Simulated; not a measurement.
# Si4Hf4, a composed functional: a self-consistent calculation at fixed positions

Program: an electronic-structure code (development build), plane waves with its own PAW datasets. The cell is strained, with displaced atoms. It was generated, and needn't be a real material.

## Input

Lengths are in Å, energies in eV and positions fractional. Keys for the starting density, mixing and convergence are left out.

```yaml
crystal:
  lattice:
    - [6.667681, 0.215694, 0.010271]
    - [0.118101, 3.850864, 0.083053]
    - [0.007787, 0.115002, 5.621823]
  atoms:
    - { symbol: Si, position: [0.056132, 0.247211, 0.635864] }
    - { symbol: Si, position: [0.48043, 0.752517, 0.12154] }
    - { symbol: Si, position: [0.559884, 0.252372, 0.867582] }
    - { symbol: Si, position: [0.970027, 0.764975, 0.375985] }
    - { symbol: Hf, position: [0.184644, 0.253077, 0.099714] }
    - { symbol: Hf, position: [0.338228, 0.789472, 0.627984] }
    - { symbol: Hf, position: [0.681814, 0.237858, 0.406418] }
    - { symbol: Hf, position: [0.805166, 0.770627, 0.873025] }
kpoints:
  mp_grid: { grid: [2, 4, 2], shift: [0, 0, 0] }
magnetization:
  spin_polarized: false
scf:
  occupations: { method: methfessel_paxton, width: 0.038 }
hamiltonian:
  pseudopotentials: { kind: paw }
  xc:
    exchange: pbe
    correlation: pbe
    exx: { coeff: 0.454, omega: 0.232 }
basis:
  ecutwfc: 420
```

## Result

The hybrid ran on the mesh above. Its free energy and density were then corrected to a 3×5×3 mesh, by adding the change that a PBE run showed between the two meshes.

- Free energy: -65439.7843 eV per cell, -8179.9730 eV per atom (its zero depends on the PAW datasets)
- Valence electrons: 120
- k-points at the start of the run: 12
- Spin: not polarised

Electrons near each atom are the smooth valence density's integral over a sphere (radii in Å: Si 1.40, Hf 1.40). The spheres may overlap, only waves up to 11 Å⁻¹ are summed, and the values aren't ionic charges.

| Atom | Electrons |
|---|---|
| Si 1 | 3.70 |
| Si 2 | 3.75 |
| Si 3 | 3.93 |
| Si 4 | 3.63 |
| Hf 5 | 23.87 |
| Hf 6 | 23.98 |
| Hf 7 | 23.97 |
| Hf 8 | 24.11 |

Long-wave Fourier components of the smooth valence density, as its integral over the cell times exp(-iG·r), in electrons:

| h k l | d, Å | Re | Im |
|---|---|---|---|
| 1 0 0 | 6.658 | -4.83 | 2.27 |
| 0 0 1 | 5.618 | -0.31 | 7.06 |
| 1 0 1 | 4.296 | 19.0 | -7.63 |
| 1 0 -1 | 4.292 | 22.7 | -1.82 |
| 0 1 0 | 3.842 | 8.92 | -0.70 |
| 1 1 0 | 3.422 | -4.50 | -3.00 |
| 2 0 0 | 3.329 | -42.5 | -0.16 |
| 1 -1 0 | 3.241 | 0.09 | 2.93 |
| 0 1 1 | 3.235 | -45.5 | 5.05 |
| 0 1 -1 | 3.111 | 38.8 | -3.42 |
| 1 1 1 | 2.973 | -39.7 | 0.24 |
| 1 1 -1 | 2.875 | -46.8 | 2.95 |
| 2 0 1 | 2.865 | -35.1 | -4.54 |
| 2 0 -1 | 2.863 | 27.2 | -0.38 |

This state isn't known to be the ground state.
